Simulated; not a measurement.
# Y2C2I2, HSE06: a self-consistent calculation at fixed positions

Program: an electronic-structure code (development build), plane waves with its own PAW datasets. The cell is a known structure type with other elements put in, at an estimated volume, with no exact symmetry. It was generated, and needn't be a real material.

## Input

Lengths are in Å, energies in eV and positions fractional. Keys for the starting density, mixing and convergence are left out.

```yaml
crystal:
  lattice:
    - [0.0625318, 3.93550203, -0.0492569]
    - [3.61408809, -1.90973265, 0.01564875]
    - [0.5761273, 0.14123608, -10.48357606]
  atoms:
    - { symbol: "Y", position: [0.200677, 0.304422, 0.863456] }
    - { symbol: "Y", position: [0.884434, 0.74577, 0.141812] }
    - { symbol: C, position: [0.444594, 0.833519, 0.982689] }
    - { symbol: C, position: [0.56383, 0.140139, 0.027425] }
    - { symbol: I, position: [0.230802, 0.348516, 0.336613] }
    - { symbol: I, position: [0.834584, 0.705662, 0.662369] }
kpoints:
  mp_grid: { grid: [3, 3, 1], shift: [0, 0, 0] }
magnetization:
  spin_polarized: false
scf:
  occupations: { method: gaussian, width: 0.1077 }
hamiltonian:
  pseudopotentials: { kind: paw }
  xc: hse06
basis:
  ecutwfc: 420
```

## Result

The hybrid ran on the mesh above. Its free energy and density were then corrected to a 5×5×2 mesh, by adding the change that a PBE run showed between the two meshes.

- Free energy: -23244.2395 eV per cell, -3874.0399 eV per atom (its zero depends on the PAW datasets)
- Valence electrons: 64
- k-points at the start of the run: 5
- Spin: not polarised

Electrons near each atom are the smooth valence density's integral over a sphere (radii in Å: Y 1.40, C 1.06, I 1.40). The spheres may overlap, only waves up to 11 Å⁻¹ are summed, and the values aren't ionic charges.

| Atom | Electrons |
|---|---|
| Y 1 | 8.84 |
| Y 2 | 8.81 |
| C 3 | 4.39 |
| C 4 | 4.37 |
| I 5 | 15.17 |
| I 6 | 15.15 |

Long-wave Fourier components of the smooth valence density, as its integral over the cell times exp(-iG·r), in electrons:

| h k l | d, Å | Re | Im |
|---|---|---|---|
| 0 0 1 | 10.480 | 3.78 | -0.51 |
| 0 0 2 | 5.240 | -9.12 | -0.42 |
| 0 1 0 | 3.638 | -9.34 | 2.36 |
| 1 0 0 | 3.505 | 8.47 | -3.11 |
| 0 1 1 | 3.499 | -2.48 | 0.85 |
| 0 0 3 | 3.493 | 17.3 | 0.27 |
| 1 -1 0 | 3.417 | 20.2 | -1.04 |
| 0 1 -1 | 3.378 | 15.2 | -1.96 |
| 1 0 1 | 3.374 | -14.7 | 1.35 |
| 1 0 -1 | 3.275 | 5.38 | -2.11 |
| 1 -1 -1 | 3.253 | -13.4 | 0.01 |
| 1 -1 1 | 3.244 | -0.37 | 0.59 |
| 0 1 2 | 3.071 | 32.1 | -5.36 |
| 1 0 2 | 2.982 | 17.2 | -4.67 |

This state isn't known to be the ground state.
